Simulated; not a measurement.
# Pd3Ta, r2SCAN with spin-orbit coupling: a self-consistent calculation at fixed positions

Program: an electronic-structure code (development build), plane waves with its own PAW datasets. The cell is a known structure type with other elements put in, then strained and with its atoms displaced. It was generated, and needn't be a real material.

## Input

Lengths are in Å, energies in eV and positions fractional. Keys for the starting density, mixing and convergence are left out.

```yaml
crystal:
  lattice:
    - [3.886393, -0.040452, 0.042592]
    - [-0.040452, 3.870635, -0.028592]
    - [0.042592, -0.028592, 3.831342]
  atoms:
    - { symbol: Pd, position: [0.003743, 0.509502, 0.508425] }
    - { symbol: Pd, position: [0.49324, 0.001189, 0.51085] }
    - { symbol: Pd, position: [0.513546, 0.481531, 0.014958] }
    - { symbol: Ta, position: [0.981423, 0.015597, 0.981244] }
kpoints:
  mp_grid: { grid: [5, 5, 5], shift: [0.5, 0.5, 0.5] }
magnetization:
  noncollinear: true
  spin_orbit: true
scf:
  occupations: { method: gaussian, width: 0.0209 }
hamiltonian:
  pseudopotentials: { kind: paw_fr }
  xc: r2scan
basis:
  ecutwfc: 500
```

## Result

- Free energy: -30856.7342 eV per cell, -7714.1835 eV per atom (its zero depends on the PAW datasets)
- Energy extrapolated to zero smearing: -30856.7331 eV per cell
- Valence electrons: 67
- k-points at the start of the run: 63
- Spin: spinor wavefunctions, with every site's spin moment under 0.01 μB

Electrons near each atom are the smooth valence density's integral over a sphere (radii in Å: Pd 1.40, Ta 1.40). The spheres may overlap, only waves up to 11 Å⁻¹ are summed, and the values aren't ionic charges.

| Atom | Electrons |
|---|---|
| Pd 1 | 17.68 |
| Pd 2 | 17.68 |
| Pd 3 | 17.68 |
| Ta 4 | 11.29 |

Long-wave Fourier components of the smooth valence density, as the integral over the cell of the density times exp(-iG·r), in electrons:

| h k l | d, Å | Re | Im |
|---|---|---|---|
| 1 0 0 | 3.885 | -5.38 | 1.26 |
| 0 1 0 | 3.870 | -5.30 | -1.71 |
| 0 0 1 | 3.830 | -5.44 | 1.37 |
| 1 -1 0 | 2.770 | -5.32 | -1.87 |
| 1 0 1 | 2.758 | -4.95 | 3.87 |
| 0 1 -1 | 2.742 | -4.86 | -4.26 |
| 1 1 0 | 2.714 | -4.93 | 0.95 |
| 0 1 1 | 2.703 | -4.97 | -0.53 |
| 1 0 -1 | 2.698 | -5.00 | 0.77 |
| 1 -1 1 | 2.273 | 30.1 | -1.44 |
| 1 1 1 | 2.220 | 29.6 | -1.41 |
| 1 -1 -1 | 2.218 | 29.6 | 1.25 |
| 1 1 -1 | 2.209 | 29.4 | 1.26 |
| 2 0 0 | 1.942 | 24.1 | -0.18 |

A later search on this cell and these settings reached a lower state, so the state above isn't the ground state.
